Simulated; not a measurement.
# Cs2PdC2, a composed functional: a self-consistent calculation at fixed positions

Program: an electronic-structure code (development build), plane waves with its own PAW datasets. The cell matches entry 1526416 of the Crystallography Open Database, at 0.972 times its volume per atom.

## Input

Lengths are in Å, energies in eV and positions fractional. Keys for the starting density, mixing and convergence are left out.

```yaml
crystal:
  lattice:
    - [2.785069, 4.823881, 0.0]
    - [-2.785069, 4.823881, 0.0]
    - [0.0, 0.0, 5.247238]
  atoms:
    - { symbol: Cs, position: [0.3333, 0.3334, 0.2736] }
    - { symbol: Cs, position: [0.6667, 0.6666, 0.7264] }
    - { symbol: Pd, position: [0.0, 0.0, 0.0] }
    - { symbol: C, position: [0.0, 0.0, 0.3811] }
    - { symbol: C, position: [0.0, 0.0, 0.6189] }
kpoints:
  mp_grid: { grid: [4, 4, 4], shift: [0.0, 0.0, 0.0] }
magnetization:
  spin_polarized: false
scf:
  occupations: { method: cold, width: 0.1179 }
  lower_state_search: "off"
hamiltonian:
  pseudopotentials: { kind: paw }
  xc: { exchange: b88, correlation: lda }
basis:
  ecutwfc: 420
```

## Result

- Free energy: -19071.0706 eV per cell, -3814.2141 eV per atom (its zero depends on the PAW datasets)
- Energy extrapolated to zero smearing: -19071.0706 eV per cell
- Valence electrons: 44
- k-points at the start of the run: 24
- Spin: not polarised

Electrons near each atom are the smooth valence density's integral over a sphere (radii in Å: Cs 1.40, Pd 1.40, C 1.06). The spheres may overlap, only waves up to 11 Å⁻¹ are summed, and the values aren't ionic charges.

| Atom | Electrons |
|---|---|
| Cs 1 | 6.73 |
| Cs 2 | 6.73 |
| Pd 3 | 17.61 |
| C 4 | 4.36 |
| C 5 | 4.36 |

Long-wave Fourier components of the smooth valence density, as its integral over the cell times exp(-iG·r), in electrons:

| h k l | d, Å | Re | Im |
|---|---|---|---|
| 0 0 1 | 5.247 | 8.74 | 0.00 |
| 0 1 0 | 4.824 | 16.3 | 0.00 |
| 1 0 0 | 4.824 | 16.3 | 0.00 |
| 1 1 0 | 4.824 | 16.3 | 0.00 |
| 0 1 1 | 3.551 | 2.70 | 0.00 |
| 0 1 -1 | 3.551 | 16.6 | 0.00 |
| 1 0 1 | 3.551 | 2.69 | 0.00 |
| 1 0 -1 | 3.551 | 16.6 | 0.00 |
| 1 1 1 | 3.551 | 16.6 | 0.00 |
| 1 1 -1 | 3.551 | 2.69 | 0.00 |
| 1 2 0 | 2.785 | 20.3 | 0.00 |
| 1 -1 0 | 2.785 | 20.3 | 0.00 |
| 2 1 0 | 2.785 | 20.3 | 0.00 |
| 0 0 2 | 2.624 | 6.66 | 0.00 |

This state isn't known to be the ground state.
